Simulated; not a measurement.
# CuZnSi4C4, r2SCAN: a self-consistent calculation at fixed positions

Program: an electronic-structure code (development build), plane waves with its own PAW datasets. The cell is a crystal's, with a point defect. It was generated, and needn't be a real material.

## Input

Lengths are in Å, energies in eV and positions fractional. Keys for the starting density, mixing and convergence are left out.

```yaml
crystal:
  lattice:
    - [5.60857, -0.064791, 0.021941]
    - [-0.064791, 5.738146, 0.037499]
    - [0.014525, 0.024825, 3.636461]
  atoms:
    - { symbol: Cu, position: [0.002797, 0.013787, 0.003245] }
    - { symbol: Zn, position: [0.508941, 0.488599, 0.005183] }
    - { symbol: Si, position: [0.372677, 0.860181, 0.508778] }
    - { symbol: Si, position: [0.141373, 0.353964, 0.505076] }
    - { symbol: Si, position: [0.63991, 0.138979, 0.519012] }
    - { symbol: Si, position: [0.851023, 0.633011, 0.488844] }
    - { symbol: C, position: [0.156994, 0.641885, 0.48366] }
    - { symbol: C, position: [0.336368, 0.171032, 0.502036] }
    - { symbol: C, position: [0.844159, 0.338304, 0.496694] }
    - { symbol: C, position: [0.658974, 0.831943, 0.481475] }
kpoints:
  mp_grid: { grid: [3, 3, 5], shift: [0.0, 0.0, 0.0] }
magnetization:
  spin_polarized: false
scf:
  occupations: { method: cold, width: 0.2464 }
  lower_state_search: "off"
hamiltonian:
  pseudopotentials: { kind: paw }
  xc: r2scan
total_charge: 1
basis:
  ecutwfc: 500
```

## Result

- Free energy: -13517.9236 eV per cell, -1351.7924 eV per atom (its zero depends on the PAW datasets)
- Energy extrapolated to zero smearing: -13517.9212 eV per cell
- Valence electrons: 62
- k-points at the start of the run: 23
- Spin: not polarised

Electrons near each atom are the smooth valence density's integral over a sphere (radii in Å: Cu 1.40, Zn 1.40, Si 1.40, C 1.06). The spheres may overlap, only waves up to 11 Å⁻¹ are summed, and the values aren't ionic charges.

| Atom | Electrons |
|---|---|
| Cu 1 | 18.10 |
| Zn 2 | 11.04 |
| Si 3 | 5.14 |
| Si 4 | 5.78 |
| Si 5 | 5.27 |
| Si 6 | 5.40 |
| C 7 | 4.43 |
| C 8 | 4.50 |
| C 9 | 4.58 |
| C 10 | 4.56 |

Long-wave Fourier components of the smooth valence density, as its integral over the cell times exp(-iG·r), in electrons:

| h k l | d, Å | Re | Im |
|---|---|---|---|
| 0 1 0 | 5.737 | 6.07 | -2.70 |
| 1 0 0 | 5.607 | 6.73 | 0.44 |
| 1 -1 0 | 4.057 | 19.5 | 0.56 |
| 1 1 0 | 3.965 | 18.4 | -1.70 |
| 0 0 1 | 3.636 | 6.78 | -1.07 |
| 0 1 1 | 3.090 | 7.23 | -1.39 |
| 1 0 1 | 3.062 | 6.32 | 0.00 |
| 0 1 -1 | 3.053 | 6.12 | -1.75 |
| 1 0 -1 | 3.040 | 6.02 | 0.39 |
| 0 2 0 | 2.868 | 17.3 | -1.46 |
| 2 0 0 | 2.804 | 17.7 | -1.51 |
| 1 -1 -1 | 2.713 | 25.1 | -0.02 |
| 1 -1 1 | 2.703 | 25.5 | -0.98 |
| 1 1 1 | 2.700 | 26.1 | -1.62 |

This state isn't known to be the ground state.
